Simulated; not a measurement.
# Au4Si4Ce2, PBE: a self-consistent calculation at fixed positions

Program: an electronic-structure code (development build), plane waves with its own PAW datasets. The cell matches entry 1510380 of the Crystallography Open Database, at 0.985 times its volume per atom.

## Input

Lengths are in Å, energies in eV and positions fractional. Keys for the starting density, mixing and convergence are left out.

```yaml
crystal:
  lattice:
    - [0.0, 0.0, 10.15918295]
    - [4.27842515, 0.0, 0.0]
    - [0.0, 4.27842515, 0.0]
  atoms:
    - { symbol: Au, position: [0.25, 0.0, 0.5] }
    - { symbol: Au, position: [0.75, 0.5, 0.0] }
    - { symbol: Au, position: [0.25, 0.5, 0.0] }
    - { symbol: Au, position: [0.75, 0.0, 0.5] }
    - { symbol: Si, position: [0.3877, 0.0, 0.0] }
    - { symbol: Si, position: [0.8877, 0.5, 0.5] }
    - { symbol: Si, position: [0.1123, 0.5, 0.5] }
    - { symbol: Si, position: [0.6123, 0.0, 0.0] }
    - { symbol: Ce, position: [0.0, 0.0, 0.0], spin: 1.0 }
    - { symbol: Ce, position: [0.5, 0.5, 0.5], spin: -1.0 }
kpoints:
  mp_grid: { grid: [2, 4, 4], shift: [0.0, 0.5, 0.5] }
magnetization:
  spin_polarized: true
scf:
  occupations: { method: fermi_dirac }
hamiltonian:
  pseudopotentials: { kind: paw }
  xc: pbe
basis:
  ecutwfc: 420
```

## Result

- Free energy: -68297.6813 eV per cell, -6829.7681 eV per atom (its zero depends on the PAW datasets)
- Energy extrapolated to zero smearing: -68297.4684 eV per cell
- Valence electrons: 116
- k-points at the start of the run: 6
- Spin: collinear
- Total spin moment of the cell: about 0.0 μB

Electrons near each atom are the smooth valence density's integral over a sphere (radii in Å: Au 1.40, Si 1.40, Ce 1.40). The spheres may overlap, only waves up to 11 Å⁻¹ are summed, and the values aren't ionic charges. The spin moments are the program's own, from other spheres that don't overlap.

| Atom | Electrons | Spin moment, μB |
|---|---|---|
| Au 1 | 18.06 | 0.00 |
| Au 2 | 18.06 | 0.00 |
| Au 3 | 18.06 | 0.00 |
| Au 4 | 18.06 | 0.00 |
| Si 5 | 3.65 | 0.00 |
| Si 6 | 3.65 | 0.00 |
| Si 7 | 3.65 | 0.00 |
| Si 8 | 3.65 | 0.00 |
| Ce 9 | 9.32 | 0.68 |
| Ce 10 | 9.32 | -0.68 |

Long-wave Fourier components of the smooth valence density, as its integral over the cell times exp(-iG·r), in electrons:

| h k l | d, Å | Re | Im |
|---|---|---|---|
| 2 0 0 | 5.080 | -45.0 | 0.00 |
| 1 0 1 | 3.943 | 7.39 | 0.00 |
| 1 0 -1 | 3.943 | 7.39 | 0.00 |
| 1 1 0 | 3.943 | 7.39 | 0.00 |
| 1 -1 0 | 3.943 | 7.39 | 0.00 |
| 0 1 1 | 3.025 | -33.7 | 0.00 |
| 0 1 -1 | 3.025 | -33.7 | 0.00 |
| 3 0 1 | 2.655 | 8.52 | 0.00 |
| 3 0 -1 | 2.655 | 8.52 | 0.00 |
| 3 1 0 | 2.655 | 8.52 | 0.00 |
| 3 -1 0 | 2.655 | 8.52 | 0.00 |
| 2 1 1 | 2.599 | 47.8 | 0.00 |
| 2 1 -1 | 2.599 | 47.8 | 0.00 |
| 2 -1 1 | 2.599 | 47.8 | 0.00 |

This state isn't known to be the ground state. An open f shell has many self-consistent states, and a run often ends in a higher one.
